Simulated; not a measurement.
# Ge6Pt4, r2SCAN: a self-consistent calculation at fixed positions

Program: an electronic-structure code (development build), plane waves with its own PAW datasets. The cell is a known structure type with other elements put in, at an estimated volume. It was generated, and needn't be a real material.

## Input

Lengths are in Å, energies in eV and positions fractional. Keys for the starting density, mixing and convergence are left out.

```yaml
crystal:
  lattice:
    - [1.982276, 3.433399, 0.0]
    - [-1.982276, 3.433399, 0.0]
    - [0.0, 0.0, 11.855236]
  atoms:
    - { symbol: Ge, position: [0.0, 0.0, 0.25] }
    - { symbol: Ge, position: [0.0, 0.0, 0.75] }
    - { symbol: Pt, position: [0.3333, 0.3334, 0.143] }
    - { symbol: Pt, position: [0.6666, 0.6667, 0.643] }
    - { symbol: Pt, position: [0.3333, 0.3334, 0.357] }
    - { symbol: Pt, position: [0.6667, 0.6667, 0.857] }
    - { symbol: Ge, position: [0.3333, 0.3334, 0.93] }
    - { symbol: Ge, position: [0.6666, 0.6667, 0.43] }
    - { symbol: Ge, position: [0.3333, 0.3334, 0.57] }
    - { symbol: Ge, position: [0.6667, 0.6667, 0.07] }
kpoints:
  mp_grid: { grid: [5, 5, 2], shift: [0.0, 0.0, 0.0] }
magnetization:
  spin_polarized: false
scf:
  occupations: { method: fermi_dirac, width: 0.0416 }
  lower_state_search: "off"
hamiltonian:
  pseudopotentials: { kind: paw }
  xc: r2scan
basis:
  ecutwfc: 500
```

## Result

- Free energy: -75967.0752 eV per cell, -7596.7075 eV per atom (its zero depends on the PAW datasets)
- Energy extrapolated to zero smearing: -75967.0570 eV per cell
- Valence electrons: 156
- k-points at the start of the run: 18
- Spin: not polarised

Electrons near each atom are the smooth valence density's integral over a sphere (radii in Å: Ge 1.40, Pt 1.40). The spheres may overlap, only waves up to 11 Å⁻¹ are summed, and the values aren't ionic charges.

| Atom | Electrons |
|---|---|
| Ge 1 | 13.15 |
| Ge 2 | 13.15 |
| Pt 3 | 17.55 |
| Pt 4 | 17.55 |
| Pt 5 | 17.55 |
| Pt 6 | 17.55 |
| Ge 7 | 13.30 |
| Ge 8 | 13.30 |
| Ge 9 | 13.30 |
| Ge 10 | 13.30 |

Long-wave Fourier components of the smooth valence density, as the integral over the cell of the density times exp(-iG·r), in electrons:

| h k l | d, Å | Re | Im |
|---|---|---|---|
| 0 0 2 | 5.928 | -7.20 | 0.00 |
| 0 1 0 | 3.433 | -24.4 | 0.01 |
| 1 1 0 | 3.433 | -24.3 | 0.01 |
| 1 0 0 | 3.433 | -24.3 | -0.01 |
| 0 1 1 | 3.298 | -17.0 | 0.01 |
| 0 1 -1 | 3.298 | 17.0 | -0.01 |
| 1 1 1 | 3.298 | 17.0 | 0.00 |
| 1 1 -1 | 3.298 | -17.0 | 0.01 |
| 1 0 1 | 3.298 | -17.0 | 0.00 |
| 1 0 -1 | 3.298 | 17.0 | 0.01 |
| 0 1 2 | 2.971 | -26.7 | 0.00 |
| 0 1 -2 | 2.971 | -26.7 | 0.00 |
| 1 1 2 | 2.971 | -26.7 | 0.00 |
| 1 1 -2 | 2.971 | -26.7 | 0.00 |

This state isn't known to be the ground state.
